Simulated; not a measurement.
# K2Cr2F12Cs4Nb2Br4Se4, r2SCAN: a self-consistent calculation at fixed positions

Program: an electronic-structure code (development build), plane waves with its own PAW datasets. The cell is a stack of two films. It was generated, and needn't be a real material.

## Input

Lengths are in Å, energies in eV and positions fractional. Keys for the starting density, mixing and convergence are left out.

```yaml
crystal:
  lattice:
    - [6.439649, -0.013264, -0.069795]
    - [3.201947, -5.558963, -0.005328]
    - [-0.187591, -0.091063, 17.602195]
  atoms:
    - { symbol: K, position: [0.715236, 0.259744, 0.035931] }
    - { symbol: K, position: [0.065539, 0.5745, 0.317922] }
    - { symbol: Cr, position: [0.398991, 0.909468, 0.1771] }
    - { symbol: Cr, position: [0.702833, 0.271755, 0.463041] }
    - { symbol: F, position: [0.247409, 0.216509, 0.227713] }
    - { symbol: F, position: [0.564639, 0.566717, 0.513532] }
    - { symbol: F, position: [0.546087, 0.050389, 0.117787] }
    - { symbol: F, position: [0.852335, 0.403028, 0.390235] }
    - { symbol: F, position: [0.548489, 0.639385, 0.115322] }
    - { symbol: F, position: [0.885226, 0.947794, 0.394769] }
    - { symbol: F, position: [0.230155, 0.79395, 0.234228] }
    - { symbol: F, position: [0.583302, 0.103893, 0.51735] }
    - { symbol: F, position: [0.704321, 0.768826, 0.238913] }
    - { symbol: F, position: [0.009586, 0.127105, 0.513169] }
    - { symbol: F, position: [0.114591, 0.059832, 0.115776] }
    - { symbol: F, position: [0.450334, 0.386042, 0.392031] }
    - { symbol: Cs, position: [0.736176, 0.263684, 0.249434] }
    - { symbol: Cs, position: [0.087338, 0.585482, 0.524847] }
    - { symbol: Cs, position: [0.059678, 0.574482, 0.097305] }
    - { symbol: Cs, position: [0.380225, 0.933846, 0.388854] }
    - { symbol: Nb, position: [0.773785, 0.02655, 0.787238] }
    - { symbol: Nb, position: [0.280444, 0.786319, 0.786494] }
    - { symbol: Br, position: [0.621903, 0.814077, 0.694814] }
    - { symbol: Br, position: [0.630965, 0.429323, 0.876961] }
    - { symbol: Br, position: [0.446995, 0.027409, 0.883126] }
    - { symbol: Br, position: [0.456272, 0.387649, 0.698239] }
    - { symbol: Se, position: [0.02605, 0.916153, 0.917302] }
    - { symbol: Se, position: [0.035337, 0.896143, 0.658498] }
    - { symbol: Se, position: [0.052391, 0.611151, 0.837221] }
    - { symbol: Se, position: [0.043546, 0.199293, 0.731972] }
kpoints:
  mp_grid: { grid: [3, 3, 1], shift: [0.5, 0.0, 0.5] }
magnetization:
  spin_polarized: false
scf:
  occupations: { method: fermi_dirac }
  lower_state_search: "off"
hamiltonian:
  pseudopotentials: { kind: paw }
  xc: r2scan
basis:
  ecutwfc: 500
```

## Result

- Free energy: -84550.1718 eV per cell, -2818.3391 eV per atom (its zero depends on the PAW datasets)
- Energy extrapolated to zero smearing: -84549.7197 eV per cell
- Valence electrons: 284
- k-points at the start of the run: 5
- Spin: not polarised

Electrons near each atom are the smooth valence density's integral over a sphere (radii in Å: K 1.40, Cr 1.40, F 0.96, Cs 1.40, Nb 1.40, Br 1.40, Se 1.40). The spheres may overlap, only waves up to 11 Å⁻¹ are summed, and the values aren't ionic charges.

| Atom | Electrons |
|---|---|
| K 1 | 7.88 |
| K 2 | 7.93 |
| Cr 3 | 14.25 |
| Cr 4 | 14.09 |
| F 5 | 6.74 |
| F 6 | 6.72 |
| F 7 | 6.74 |
| F 8 | 6.73 |
| F 9 | 6.75 |
| F 10 | 6.71 |
| F 11 | 6.74 |
| F 12 | 6.71 |
| F 13 | 6.73 |
| F 14 | 6.71 |
| F 15 | 6.74 |
| F 16 | 6.76 |
| Cs 17 | 6.70 |
| Cs 18 | 6.70 |
| Cs 19 | 6.68 |
| Cs 20 | 6.69 |
| Nb 21 | 11.40 |
| Nb 22 | 11.43 |
| Br 23 | 6.17 |
| Br 24 | 6.20 |
| Br 25 | 6.15 |
| Br 26 | 6.18 |
| Se 27 | 15.15 |
| Se 28 | 15.12 |
| Se 29 | 15.28 |
| Se 30 | 15.16 |

Long-wave Fourier components of the smooth valence density, as its integral over the cell times exp(-iG·r), in electrons:

| h k l | d, Å | Re | Im |
|---|---|---|---|
| 0 0 1 | 17.598 | -7.11 | 7.93 |
| 0 0 2 | 8.799 | -34.4 | 12.4 |
| 0 0 3 | 5.866 | -47.3 | -29.7 |
| 1 0 0 | 5.572 | 22.9 | 1.67 |
| 1 1 0 | 5.568 | 42.9 | 5.03 |
| 0 1 0 | 5.552 | 35.9 | 5.91 |
| 1 0 -1 | 5.349 | -1.10 | -52.6 |
| 1 1 -1 | 5.329 | 10.2 | -30.0 |
| 0 1 1 | 5.311 | 5.12 | 32.2 |
| 1 1 1 | 5.288 | -32.4 | 21.4 |
| 0 1 -1 | 5.279 | 20.3 | 10.1 |
| 1 0 1 | 5.276 | 4.23 | 20.5 |
| 1 0 -2 | 4.759 | -0.14 | 11.9 |
| 1 1 -2 | 4.733 | 46.5 | 1.80 |

This state isn't known to be the ground state.
